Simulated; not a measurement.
# S2Ca2Pb2, a composed functional: a self-consistent calculation at fixed positions

Program: an electronic-structure code (development build), plane waves with its own PAW datasets. The cell is a known structure type with other elements put in, then strained and with its atoms displaced. It was generated, and needn't be a real material.

## Input

Lengths are in Å, energies in eV and positions fractional. Keys for the starting density, mixing and convergence are left out.

```yaml
crystal:
  lattice:
    - [4.860713, -0.057216, -0.063922]
    - [-2.479907, 4.227858, -0.054489]
    - [-0.095929, -0.149807, 7.361294]
  atoms:
    - { symbol: S, position: [0.307591, 0.701484, 0.216748] }
    - { symbol: S, position: [0.700853, 0.372113, 0.73825] }
    - { symbol: Ca, position: [0.968173, 0.966536, 0.004444] }
    - { symbol: Ca, position: [0.045242, 0.96909, 0.476841] }
    - { symbol: Pb, position: [0.324342, 0.638179, 0.71754] }
    - { symbol: Pb, position: [0.706261, 0.280915, 0.250799] }
kpoints:
  mp_grid: { grid: [4, 4, 3], shift: [0.0, 0.0, 0.0] }
magnetization:
  spin_polarized: false
scf:
  occupations: { method: fermi_dirac, width: 0.0325 }
  lower_state_search: "off"
hamiltonian:
  pseudopotentials: { kind: paw }
  xc: { exchange: rpw86, correlation: lyp }
basis:
  ecutwfc: 420
```

## Result

- Free energy: -29460.1588 eV per cell, -4910.0265 eV per atom (its zero depends on the PAW datasets)
- Energy extrapolated to zero smearing: -29460.1501 eV per cell
- Valence electrons: 60
- k-points at the start of the run: 26
- Spin: not polarised

Electrons near each atom are the smooth valence density's integral over a sphere (radii in Å: S 1.32, Ca 1.40, Pb 1.40). The spheres may overlap, only waves up to 11 Å⁻¹ are summed, and the values aren't ionic charges.

| Atom | Electrons |
|---|---|
| S 1 | 5.41 |
| S 2 | 5.30 |
| Ca 3 | 8.46 |
| Ca 4 | 8.50 |
| Pb 5 | 12.14 |
| Pb 6 | 12.27 |

Long-wave Fourier components of the smooth valence density, as its integral over the cell times exp(-iG·r), in electrons:

| h k l | d, Å | Re | Im |
|---|---|---|---|
| 0 0 1 | 7.355 | -1.78 | -1.73 |
| 1 -1 0 | 4.250 | -4.59 | 0.25 |
| 0 1 0 | 4.196 | 1.41 | 1.60 |
| 1 0 0 | 4.161 | 3.80 | 0.21 |
| 0 1 -1 | 3.711 | 10.8 | 6.22 |
| 1 0 -1 | 3.691 | -8.90 | 6.29 |
| 1 -1 -1 | 3.684 | 8.46 | -2.65 |
| 0 0 2 | 3.677 | -11.2 | -3.90 |
| 1 -1 1 | 3.675 | -6.26 | 6.51 |
| 0 1 1 | 3.581 | -8.21 | -6.66 |
| 1 0 1 | 3.556 | 10.3 | 1.28 |
| 0 1 -2 | 2.824 | 15.4 | 0.22 |
| 1 0 -2 | 2.817 | 19.0 | -4.45 |
| 1 -1 -2 | 2.784 | 17.5 | -7.35 |

This state isn't known to be the ground state.
